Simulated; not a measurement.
# Ag5Sr, r2SCAN with spin-orbit coupling: a self-consistent calculation at fixed positions

Program: an electronic-structure code (development build), plane waves with its own PAW datasets. The cell is strained, with displaced atoms. It was generated, and needn't be a real material.

## Input

Lengths are in Å, energies in eV and positions fractional. Keys for the starting density, mixing and convergence are left out.

```yaml
crystal:
  lattice:
    - [5.527741, -0.08158, 0.009273]
    - [-2.834521, 4.941318, -0.00117]
    - [0.007609, 0.003284, 4.690566]
  atoms:
    - { symbol: Ag, position: [0.481217, 0.002017, 0.464788] }
    - { symbol: Ag, position: [0.52621, 0.524915, 0.527611] }
    - { symbol: Ag, position: [0.998639, 0.519622, 0.487918] }
    - { symbol: Sr, position: [0.991837, 0.013658, 0.964143] }
    - { symbol: Ag, position: [0.349508, 0.664149, 0.009676] }
    - { symbol: Ag, position: [0.653898, 0.309592, 0.992846] }
kpoints:
  mp_grid: { grid: [4, 4, 4], shift: [0.5, 0.5, 0.5] }
magnetization:
  noncollinear: true
  spin_orbit: true
scf:
  occupations: { method: fermi_dirac }
hamiltonian:
  pseudopotentials: { kind: paw_fr }
  xc: r2scan
basis:
  ecutwfc: 500
```

## Result

- Free energy: -41532.8503 eV per cell, -6922.1417 eV per atom (its zero depends on the PAW datasets)
- Energy extrapolated to zero smearing: -41532.8113 eV per cell
- Valence electrons: 105
- k-points at the start of the run: 32
- Spin: spinor wavefunctions, with every site's spin moment under 0.01 μB

Electrons near each atom are the smooth valence density's integral over a sphere (radii in Å: Ag 1.40, Sr 1.40). The spheres may overlap, only waves up to 11 Å⁻¹ are summed, and the values aren't ionic charges.

| Atom | Electrons |
|---|---|
| Ag 1 | 18.16 |
| Ag 2 | 18.16 |
| Ag 3 | 18.15 |
| Sr 4 | 8.00 |
| Ag 5 | 18.14 |
| Ag 6 | 18.14 |

Long-wave Fourier components of the smooth valence density, as its integral over the cell times exp(-iG·r), in electrons:

| h k l | d, Å | Re | Im |
|---|---|---|---|
| 0 1 0 | 4.899 | -23.0 | 2.54 |
| 1 -1 0 | 4.875 | -24.3 | -1.96 |
| 1 0 0 | 4.754 | -27.3 | 1.43 |
| 0 0 1 | 4.691 | -8.60 | -0.67 |
| 0 1 1 | 3.390 | 7.71 | -8.05 |
| 0 1 -1 | 3.385 | 5.49 | -2.11 |
| 1 -1 1 | 3.384 | 5.92 | 13.1 |
| 1 -1 -1 | 3.376 | 4.70 | -1.97 |
| 1 0 1 | 3.345 | 0.22 | 0.58 |
| 1 0 -1 | 3.333 | 4.14 | -1.21 |
| 1 -2 0 | 2.848 | 15.8 | -3.79 |
| 1 1 0 | 2.776 | 15.2 | -2.09 |
| 2 -1 0 | 2.763 | 15.5 | 1.61 |
| 0 2 0 | 2.450 | 21.6 | -8.86 |

This state isn't known to be the ground state.
